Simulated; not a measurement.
# SrGa4, a composed functional with spin-orbit coupling: a self-consistent calculation at fixed positions

Program: an electronic-structure code (development build), plane waves with its own PAW datasets. The cell is strained, with displaced atoms. It was generated, and needn't be a real material.

## Input

Lengths are in Å, energies in eV and positions fractional. Keys for the starting density, mixing and convergence are left out.

```yaml
crystal:
  lattice:
    - [0.000567, 4.314818, 0.007786]
    - [4.325095, 0.000567, 0.001167]
    - [2.161418, 2.148267, -5.22967]
  atoms:
    - { symbol: Sr, position: [0.994291, 0.981249, 0.987667] }
    - { symbol: Ga, position: [0.398825, 0.403148, 0.244094] }
    - { symbol: Ga, position: [0.586805, 0.667316, 0.764818] }
    - { symbol: Ga, position: [0.769342, 0.229112, 0.513221] }
    - { symbol: Ga, position: [0.265898, 0.726373, 0.513166] }
kpoints:
  mp_grid: { grid: [3, 3, 2], shift: [0, 0, 0] }
magnetization:
  noncollinear: true
  spin_orbit: true
scf:
  occupations: { method: cold, width: 0.0373 }
hamiltonian:
  pseudopotentials: { kind: paw_fr }
  xc: { exchange: pbe, correlation: pbe, exx: { coeff: 0.1 } }
basis:
  ecutwfc: 420
```

## Result

The hybrid ran on the mesh above. Its free energy and density were then corrected to a 5×5×4 mesh, by adding the change that a PBE run showed between the two meshes.

- Free energy: -18678.5244 eV per cell, -3735.7049 eV per atom (its zero depends on the PAW datasets)
- Valence electrons: 62
- k-points at the start of the run: 10
- Spin: spinor wavefunctions, with every site's spin moment under 0.01 μB

Electrons near each atom are the smooth valence density's integral over a sphere (radii in Å: Sr 1.40, Ga 1.40). The spheres may overlap, only waves up to 11 Å⁻¹ are summed, and the values aren't ionic charges.

| Atom | Electrons |
|---|---|
| Sr 1 | 8.10 |
| Ga 2 | 12.25 |
| Ga 3 | 12.35 |
| Ga 4 | 12.20 |
| Ga 5 | 12.19 |

Long-wave Fourier components of the smooth valence density, as its integral over the cell times exp(-iG·r), in electrons:

| h k l | d, Å | Re | Im |
|---|---|---|---|
| 0 0 1 | 5.234 | -13.7 | 2.41 |
| 0 1 0 | 3.998 | -7.81 | 3.81 |
| 0 1 1 | 3.997 | -9.58 | 5.24 |
| 1 0 0 | 3.994 | -11.0 | -0.58 |
| 1 0 1 | 3.984 | -6.85 | 0.54 |
| 1 1 1 | 3.055 | 4.08 | -1.66 |
| 1 -1 0 | 3.054 | 4.02 | 8.91 |
| 1 0 -1 | 2.718 | 12.5 | 0.47 |
| 0 1 -1 | 2.716 | 15.9 | -2.11 |
| 0 1 2 | 2.715 | 13.2 | -1.63 |
| 1 0 2 | 2.708 | 17.0 | 0.58 |
| 1 1 0 | 2.642 | 23.2 | 0.63 |
| 1 -1 -1 | 2.640 | 25.3 | -1.95 |
| 1 -1 1 | 2.635 | 16.9 | -6.24 |

This state isn't known to be the ground state.
